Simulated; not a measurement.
# N8Si6, PBE: a self-consistent calculation at fixed positions

Program: an electronic-structure code (development build), plane waves with its own PAW datasets. The cell is strained, with displaced atoms. It was generated, and needn't be a real material.

## Input

Lengths are in Å, energies in eV and positions fractional. Keys for the starting density, mixing and convergence are left out.

```yaml
crystal:
  lattice:
    - [7.857694, 0.036774, -0.016956]
    - [-3.897, 6.751287, 0.014624]
    - [-0.006485, 0.002714, 3.008151]
  atoms:
    - { symbol: "N", position: [0.321836, 0.661017, 0.249323] }
    - { symbol: "N", position: [0.656514, 0.315519, 0.765933] }
    - { symbol: "N", position: [0.34155, 0.043148, 0.27953] }
    - { symbol: "N", position: [0.303686, 0.339971, 0.759342] }
    - { symbol: "N", position: [0.974067, 0.298057, 0.245122] }
    - { symbol: "N", position: [0.663221, 0.970363, 0.720666] }
    - { symbol: "N", position: [0.698074, 0.663942, 0.271811] }
    - { symbol: "N", position: [0.037569, 0.692886, 0.750047] }
    - { symbol: Si, position: [0.191314, 0.773043, 0.201678] }
    - { symbol: Si, position: [0.425889, 0.186009, 0.739783] }
    - { symbol: Si, position: [0.238611, 0.42, 0.224431] }
    - { symbol: Si, position: [0.811784, 0.227075, 0.758939] }
    - { symbol: Si, position: [0.566694, 0.801331, 0.250209] }
    - { symbol: Si, position: [0.755745, 0.564286, 0.75755] }
kpoints:
  mp_grid: { grid: [3, 3, 6], shift: [0.5, 0.5, 0.5] }
magnetization:
  spin_polarized: false
scf:
  occupations: { method: fermi_dirac }
  lower_state_search: "off"
hamiltonian:
  pseudopotentials: { kind: paw }
  xc: pbe
basis:
  ecutwfc: 420
```

## Result

- Free energy: -6898.0600 eV per cell, -492.7186 eV per atom (its zero depends on the PAW datasets)
- Energy extrapolated to zero smearing: -6898.0600 eV per cell
- Valence electrons: 64
- k-points at the start of the run: 27
- Spin: not polarised

Electrons near each atom are the smooth valence density's integral over a sphere (radii in Å: N 1.02, Si 1.40). The spheres may overlap, only waves up to 11 Å⁻¹ are summed, and the values aren't ionic charges.

| Atom | Electrons |
|---|---|
| N 1 | 5.51 |
| N 2 | 5.55 |
| N 3 | 5.19 |
| N 4 | 5.16 |
| N 5 | 5.09 |
| N 6 | 5.11 |
| N 7 | 5.10 |
| N 8 | 5.09 |
| Si 9 | 5.22 |
| Si 10 | 5.60 |
| Si 11 | 5.40 |
| Si 12 | 5.16 |
| Si 13 | 4.93 |
| Si 14 | 4.81 |

Long-wave Fourier components of the smooth valence density, as its integral over the cell times exp(-iG·r), in electrons:

| h k l | d, Å | Re | Im |
|---|---|---|---|
| 1 0 0 | 6.824 | -6.22 | -0.72 |
| 0 1 0 | 6.769 | -5.48 | -0.93 |
| 1 -1 0 | 6.768 | -5.95 | 0.32 |
| 1 1 0 | 3.929 | -4.68 | 1.41 |
| 2 -1 0 | 3.929 | -4.40 | 1.03 |
| 1 -2 0 | 3.898 | -5.01 | -0.29 |
| 2 0 0 | 3.412 | -8.81 | -0.87 |
| 0 2 0 | 3.385 | -9.54 | -1.49 |
| 2 -2 0 | 3.384 | -8.93 | 0.44 |
| 0 0 1 | 3.008 | -0.64 | 0.07 |
| 1 0 -1 | 2.755 | 6.71 | -0.19 |
| 1 -1 -1 | 2.754 | -6.01 | 0.62 |
| 0 1 1 | 2.751 | 4.46 | -0.48 |
| 1 0 1 | 2.750 | -5.05 | -0.96 |

This state isn't known to be the ground state.
